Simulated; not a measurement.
# Al2BO6, a composed functional: a self-consistent calculation at fixed positions

Program: an electronic-structure code (development build), plane waves with its own PAW datasets. The cell is a crystal's, with a point defect. It was generated, and needn't be a real material.

## Input

Lengths are in Å, energies in eV and positions fractional. Keys for the starting density, mixing and convergence are left out.

```yaml
crystal:
  lattice:
    - [4.55067, -0.010078, -0.020729]
    - [-2.284063, 3.929996, 0.024263]
    - [-2.299521, 1.32983, 4.61959]
  atoms:
    - { symbol: Al, position: [0.012796, 0.015541, 0.021042] }
    - { symbol: Al, position: [0.479304, 0.503714, 0.484061] }
    - { symbol: B, position: [0.225992, 0.732073, 0.749955] }
    - { symbol: O, position: [0.956085, 0.750886, 0.769467] }
    - { symbol: O, position: [0.224712, 0.435314, 0.739058] }
    - { symbol: O, position: [0.570069, 0.074743, 0.751412] }
    - { symbol: O, position: [0.035529, 0.204601, 0.233198] }
    - { symbol: O, position: [0.73576, 0.551257, 0.242346] }
    - { symbol: O, position: [0.424611, 0.950425, 0.249852] }
kpoints:
  mp_grid: { grid: [5, 5, 4], shift: [0.0, 0.5, 0.0] }
magnetization:
  spin_polarized: false
scf:
  occupations: { method: fermi_dirac }
  lower_state_search: "off"
hamiltonian:
  pseudopotentials: { kind: paw }
  xc: { exchange: { b88: 0.4, slater: 0.6 }, correlation: lyp }
basis:
  ecutwfc: 420
```

## Result

- Free energy: -4524.0688 eV per cell, -502.6743 eV per atom (its zero depends on the PAW datasets)
- Energy extrapolated to zero smearing: -4523.9549 eV per cell
- Valence electrons: 45
- k-points at the start of the run: 51
- Spin: not polarised

Electrons near each atom are the smooth valence density's integral over a sphere (radii in Å: Al 1.40, B 1.15, O 0.95). The spheres may overlap, only waves up to 11 Å⁻¹ are summed, and the values aren't ionic charges.

| Atom | Electrons |
|---|---|
| Al 1 | 4.32 |
| Al 2 | 2.92 |
| B 3 | 4.98 |
| O 4 | 5.89 |
| O 5 | 5.89 |
| O 6 | 5.73 |
| O 7 | 5.59 |
| O 8 | 5.44 |
| O 9 | 5.50 |

Long-wave Fourier components of the smooth valence density, as its integral over the cell times exp(-iG·r), in electrons:

| h k l | d, Å | Re | Im |
|---|---|---|---|
| 0 0 1 | 4.604 | 1.19 | 1.69 |
| 1 -1 -1 | 3.804 | 1.28 | 2.86 |
| 1 0 0 | 3.775 | 1.41 | -1.57 |
| 0 1 0 | 3.768 | 1.18 | 0.49 |
| 0 1 1 | 3.423 | -2.05 | -1.48 |
| 1 0 -1 | 3.422 | -1.92 | -0.57 |
| 1 -1 0 | 3.408 | -2.76 | -0.98 |
| 1 -1 -2 | 2.613 | 1.78 | 1.45 |
| 1 0 1 | 2.588 | 4.43 | 1.47 |
| 0 1 -1 | 2.583 | 3.40 | 1.61 |
| 0 0 2 | 2.302 | -21.7 | -0.68 |
| 2 -1 -1 | 2.275 | -9.93 | -0.33 |
| 1 -2 -1 | 2.273 | -11.1 | 0.88 |
| 0 1 2 | 2.267 | -2.45 | 0.37 |

This state isn't known to be the ground state.
